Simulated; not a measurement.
# F12Tb4, r2SCAN: a self-consistent calculation at fixed positions

Program: an electronic-structure code (development build), plane waves with its own PAW datasets. The cell is strained, with displaced atoms. It was generated, and needn't be a real material.

## Input

Lengths are in Å, energies in eV and positions fractional. Keys for the starting density, mixing and convergence are left out.

```yaml
crystal:
  lattice:
    - [6.324308, -0.101132, 0.153473]
    - [-0.107902, 6.933098, 0.020188]
    - [0.103305, 0.012737, 4.256869]
  atoms:
    - { symbol: F, position: [0.527653, 0.239829, 0.564714] }
    - { symbol: F, position: [0.987823, 0.751796, 0.087976] }
    - { symbol: F, position: [0.033465, 0.255722, 0.912404] }
    - { symbol: F, position: [0.479173, 0.743695, 0.424107] }
    - { symbol: Tb, position: [0.368855, 0.247311, 0.065938] }
    - { symbol: Tb, position: [0.1347, 0.742226, 0.546367] }
    - { symbol: Tb, position: [0.874922, 0.239695, 0.454851] }
    - { symbol: Tb, position: [0.634108, 0.739838, 0.962515] }
    - { symbol: F, position: [0.163701, 0.067435, 0.396612] }
    - { symbol: F, position: [0.325912, 0.942328, 0.878635] }
    - { symbol: F, position: [0.66552, 0.43966, 0.115659] }
    - { symbol: F, position: [0.843811, 0.564725, 0.633513] }
    - { symbol: F, position: [0.831597, 0.920893, 0.623701] }
    - { symbol: F, position: [0.672768, 0.063316, 0.096174] }
    - { symbol: F, position: [0.334492, 0.561108, 0.883827] }
    - { symbol: F, position: [0.164594, 0.434383, 0.389719] }
kpoints:
  mp_grid: { grid: [3, 3, 4], shift: [0.0, 0.0, 0.5] }
magnetization:
  spin_polarized: false
scf:
  occupations: { method: cold, width: 0.0697 }
hamiltonian:
  pseudopotentials: { kind: paw }
  xc: r2scan
basis:
  ecutwfc: 500
```

## Result

- Free energy: -49555.6606 eV per cell, -3097.2288 eV per atom (its zero depends on the PAW datasets)
- Energy extrapolated to zero smearing: -49555.6606 eV per cell
- Valence electrons: 160
- k-points at the start of the run: 18
- Spin: not polarised

Electrons near each atom are the smooth valence density's integral over a sphere (radii in Å: F 0.96, Tb 1.40). The spheres may overlap, only waves up to 11 Å⁻¹ are summed, and the values aren't ionic charges.

| Atom | Electrons |
|---|---|
| F 1 | 6.79 |
| F 2 | 6.79 |
| F 3 | 6.79 |
| F 4 | 6.81 |
| Tb 5 | 16.77 |
| Tb 6 | 16.81 |
| Tb 7 | 16.74 |
| Tb 8 | 16.82 |
| F 9 | 6.82 |
| F 10 | 6.78 |
| F 11 | 6.80 |
| F 12 | 6.81 |
| F 13 | 6.80 |
| F 14 | 6.78 |
| F 15 | 6.80 |
| F 16 | 6.81 |

Long-wave Fourier components of the smooth valence density, as the integral over the cell of the density times exp(-iG·r), in electrons:

| h k l | d, Å | Re | Im |
|---|---|---|---|
| 0 1 0 | 6.930 | -0.80 | 0.24 |
| 1 0 0 | 6.316 | 1.31 | -1.20 |
| 1 -1 0 | 4.744 | 1.55 | 0.42 |
| 1 1 0 | 4.596 | -0.83 | 0.46 |
| 0 0 1 | 4.253 | -0.44 | -0.63 |
| 0 1 1 | 3.636 | -17.9 | 0.70 |
| 0 1 -1 | 3.614 | 15.9 | 0.78 |
| 1 0 1 | 3.610 | -31.5 | 3.93 |
| 0 2 0 | 3.465 | -41.6 | -5.32 |
| 1 0 -1 | 3.451 | -29.1 | -0.37 |
| 1 -1 1 | 3.218 | 24.9 | -3.85 |
| 1 1 1 | 3.186 | -23.1 | -1.25 |
| 2 0 0 | 3.158 | -4.55 | -1.78 |
| 1 -1 -1 | 3.118 | 25.6 | 0.20 |

This state isn't known to be the ground state. Spin polarisation was switched off, and a magnetic state may lie much lower.
